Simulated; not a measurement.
# Os2As3P, PBE: a self-consistent calculation at fixed positions

Program: an electronic-structure code (development build), plane waves with its own PAW datasets. The cell is a crystal's, with a point defect. It was generated, and needn't be a real material.

## Input

Lengths are in Å, energies in eV and positions fractional. Keys for the starting density, mixing and convergence are left out.

```yaml
crystal:
  lattice:
    - [5.368638, 0.010668, 0.006504]
    - [0.012185, 6.125414, 0.001625]
    - [0.003603, 0.000788, 2.98236]
  atoms:
    - { symbol: Os, position: [0.976678, 0.016716, 0.005965] }
    - { symbol: Os, position: [0.487147, 0.487072, 0.459645] }
    - { symbol: As, position: [0.15666, 0.369076, 0.000989] }
    - { symbol: As, position: [0.801342, 0.631449, 0.021589] }
    - { symbol: P, position: [0.651478, 0.153627, 0.541039] }
    - { symbol: As, position: [0.335108, 0.881422, 0.474695] }
kpoints:
  mp_grid: { grid: [4, 3, 6], shift: [0.0, 0.0, 0.0] }
magnetization:
  spin_polarized: false
scf:
  occupations: { method: fermi_dirac }
  lower_state_search: "off"
hamiltonian:
  pseudopotentials: { kind: paw }
  xc: pbe
basis:
  ecutwfc: 420
```

## Result

- Free energy: -38094.2363 eV per cell, -6349.0394 eV per atom (its zero depends on the PAW datasets)
- Energy extrapolated to zero smearing: -38094.2336 eV per cell
- Valence electrons: 82
- k-points at the start of the run: 38
- Spin: not polarised

Electrons near each atom are the smooth valence density's integral over a sphere (radii in Å: Os 1.40, As 1.40, P 1.39). The spheres may overlap, only waves up to 11 Å⁻¹ are summed, and the values aren't ionic charges.

| Atom | Electrons |
|---|---|
| Os 1 | 15.09 |
| Os 2 | 15.39 |
| As 3 | 14.55 |
| As 4 | 14.45 |
| P 5 | 5.01 |
| As 6 | 14.25 |

Long-wave Fourier components of the smooth valence density, as its integral over the cell times exp(-iG·r), in electrons:

| h k l | d, Å | Re | Im |
|---|---|---|---|
| 0 1 0 | 6.125 | -6.15 | 3.32 |
| 1 0 0 | 5.369 | 2.51 | -5.84 |
| 1 1 0 | 4.045 | 4.06 | -9.42 |
| 1 -1 0 | 4.029 | 17.1 | 0.59 |
| 0 2 0 | 3.063 | 16.7 | 7.99 |
| 0 0 1 | 2.982 | 8.64 | -5.22 |
| 2 0 0 | 2.684 | -0.36 | 7.47 |
| 0 1 1 | 2.682 | -2.32 | -3.67 |
| 0 1 -1 | 2.681 | -6.17 | -7.15 |
| 1 2 0 | 2.665 | 24.5 | -5.40 |
| 1 -2 0 | 2.656 | -26.3 | 4.15 |
| 1 0 1 | 2.610 | 28.0 | 11.3 |
| 1 0 -1 | 2.604 | 28.9 | 7.64 |
| 2 1 0 | 2.462 | -11.8 | 1.37 |

This state isn't known to be the ground state.
